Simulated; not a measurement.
# SbSm, r2SCAN: a self-consistent calculation at fixed positions

Program: an electronic-structure code (development build), plane waves with its own PAW datasets. The cell is a known structure type with other elements put in, at an estimated volume. It was generated, and needn't be a real material.

## Input

Lengths are in Å, energies in eV and positions fractional. Keys for the starting density, mixing and convergence are left out.

```yaml
crystal:
  lattice:
    - [0.0, 3.136342, 3.136342]
    - [3.136342, 0.0, 3.136342]
    - [3.136342, 3.136342, 0.0]
  atoms:
    - { symbol: Sb, position: [0.5, 0.5, 0.5] }
    - { symbol: Sm, position: [0.0, 0.0, 0.0] }
kpoints:
  mp_grid: { grid: [5, 5, 5], shift: [0.0, 0.0, 0.0] }
magnetization:
  spin_polarized: false
scf:
  occupations: { method: fermi_dirac }
  lower_state_search: standard
hamiltonian:
  pseudopotentials: { kind: paw }
  xc: r2scan
basis:
  ecutwfc: 500
```

## Result

- Free energy: -14754.7989 eV per cell, -7377.3995 eV per atom (its zero depends on the PAW datasets)
- Energy extrapolated to zero smearing: -14754.7124 eV per cell
- Valence electrons: 31
- k-points at the start of the run: 63 (the crystal's symmetry wasn't imposed)
- Spin: not polarised

Electrons near each atom are the smooth valence density's integral over a sphere (radii in Å: Sb 1.40, Sm 1.40). The spheres may overlap, only waves up to 11 Å⁻¹ are summed, and the values aren't ionic charges.

| Atom | Electrons |
|---|---|
| Sb 1 | 13.31 |
| Sm 2 | 13.66 |

Long-wave Fourier components of the smooth valence density, as its integral over the cell times exp(-iG·r), in electrons:

| h k l | d, Å | Re | Im |
|---|---|---|---|
| 0 0 1 | 3.622 | -0.20 | 0.00 |
| 0 1 0 | 3.622 | -0.17 | 0.00 |
| 1 0 0 | 3.622 | -0.20 | 0.00 |
| 1 1 1 | 3.622 | -0.20 | 0.00 |
| 0 1 1 | 3.136 | 18.2 | 0.00 |
| 1 0 1 | 3.136 | 18.2 | 0.00 |
| 1 1 0 | 3.136 | 18.2 | 0.00 |
| 0 1 -1 | 2.218 | 12.6 | 0.00 |
| 1 0 -1 | 2.218 | 12.6 | 0.00 |
| 1 1 2 | 2.218 | 12.6 | 0.00 |
| 1 -1 0 | 2.218 | 12.6 | 0.00 |
| 1 2 1 | 2.218 | 12.6 | 0.00 |
| 2 1 1 | 2.218 | 12.6 | 0.00 |
| 0 1 2 | 1.891 | -0.75 | 0.00 |

This state isn't known to be the ground state.
